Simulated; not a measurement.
# Lu8Si7Al4, r2SCAN: a self-consistent calculation at fixed positions

Program: an electronic-structure code (development build), plane waves with its own PAW datasets. The cell is a crystal's, with a point defect. It was generated, and needn't be a real material.

## Input

Lengths are in Å, energies in eV and positions fractional. Keys for the starting density, mixing and convergence are left out.

```yaml
crystal:
  lattice:
    - [-0.039683, 5.816443, 4.112577]
    - [8.582415, -5.821808, 4.036698]
    - [4.220328, 2.828734, -1.985539]
  atoms:
    - { symbol: Lu, position: [0.252834, 0.47919, 0.484686] }
    - { symbol: Lu, position: [0.253674, 0.982158, 0.484237] }
    - { symbol: Lu, position: [0.757997, 0.23196, 0.956293] }
    - { symbol: Lu, position: [0.73691, 0.739203, 0.970947] }
    - { symbol: Lu, position: [0.242576, 0.262843, 0.047589] }
    - { symbol: Lu, position: [0.251859, 0.779777, 0.020945] }
    - { symbol: Lu, position: [0.757426, 0.021816, 0.526332] }
    - { symbol: Lu, position: [0.734946, 0.512101, 0.561819] }
    - { symbol: Si, position: [0.394407, 0.557482, 0.886081] }
    - { symbol: Si, position: [0.421664, 0.061821, 0.873502] }
    - { symbol: Si, position: [0.897815, 0.308006, 0.410005] }
    - { symbol: Si, position: [0.917982, 0.806469, 0.396343] }
    - { symbol: Si, position: [0.10568, 0.197607, 0.600117] }
    - { symbol: Si, position: [0.0944, 0.695238, 0.605934] }
    - { symbol: Si, position: [0.604885, 0.947603, 0.090969] }
    - { symbol: Al, position: [0.995672, 0.997667, 0.001025] }
    - { symbol: Al, position: [0.999451, 0.497431, 0.011021] }
    - { symbol: Al, position: [0.503366, 0.751509, 0.501564] }
    - { symbol: Al, position: [0.510256, 0.255478, 0.480386] }
kpoints:
  mp_grid: { grid: [3, 2, 4], shift: [0.5, 0.0, 0.0] }
magnetization:
  spin_polarized: false
scf:
  occupations: { method: fermi_dirac }
  lower_state_search: "off"
hamiltonian:
  pseudopotentials: { kind: paw }
  xc: r2scan
basis:
  ecutwfc: 500
```

## Result

- Free energy: -124596.3656 eV per cell, -6557.7035 eV per atom (its zero depends on the PAW datasets)
- Energy extrapolated to zero smearing: -124596.2292 eV per cell
- Valence electrons: 240
- k-points at the start of the run: 14
- Spin: not polarised

Electrons near each atom are the smooth valence density's integral over a sphere (radii in Å: Lu 1.40, Si 1.40, Al 1.40). The spheres may overlap, only waves up to 11 Å⁻¹ are summed, and the values aren't ionic charges.

| Atom | Electrons |
|---|---|
| Lu 1 | 22.85 |
| Lu 2 | 22.89 |
| Lu 3 | 22.88 |
| Lu 4 | 22.85 |
| Lu 5 | 22.83 |
| Lu 6 | 22.88 |
| Lu 7 | 22.89 |
| Lu 8 | 22.81 |
| Si 9 | 3.39 |
| Si 10 | 3.51 |
| Si 11 | 3.53 |
| Si 12 | 3.54 |
| Si 13 | 3.51 |
| Si 14 | 3.50 |
| Si 15 | 3.54 |
| Al 16 | 2.11 |
| Al 17 | 2.04 |
| Al 18 | 2.08 |
| Al 19 | 2.05 |

Long-wave Fourier components of the smooth valence density, as its integral over the cell times exp(-iG·r), in electrons:

| h k l | d, Å | Re | Im |
|---|---|---|---|
| 0 1 0 | 10.502 | 6.81 | -1.07 |
| 1 0 0 | 6.701 | 0.69 | -1.71 |
| 1 -1 0 | 6.514 | 0.26 | 5.62 |
| 0 2 0 | 5.251 | -2.03 | 3.30 |
| 0 1 1 | 5.177 | 2.69 | -1.82 |
| 0 0 1 | 5.163 | -2.71 | 10.2 |
| 1 1 0 | 5.056 | 1.25 | -4.22 |
| 1 -2 0 | 4.823 | -37.7 | -3.27 |
| 1 0 1 | 4.737 | -31.0 | -1.51 |
| 1 1 1 | 4.380 | -0.72 | 1.97 |
| 1 -1 1 | 4.259 | 1.62 | -0.56 |
| 0 2 1 | 4.255 | -126 | 8.15 |
| 0 1 -1 | 4.231 | 4.90 | 8.42 |
| 1 -1 -1 | 3.863 | -6.20 | 6.26 |

This state isn't known to be the ground state.
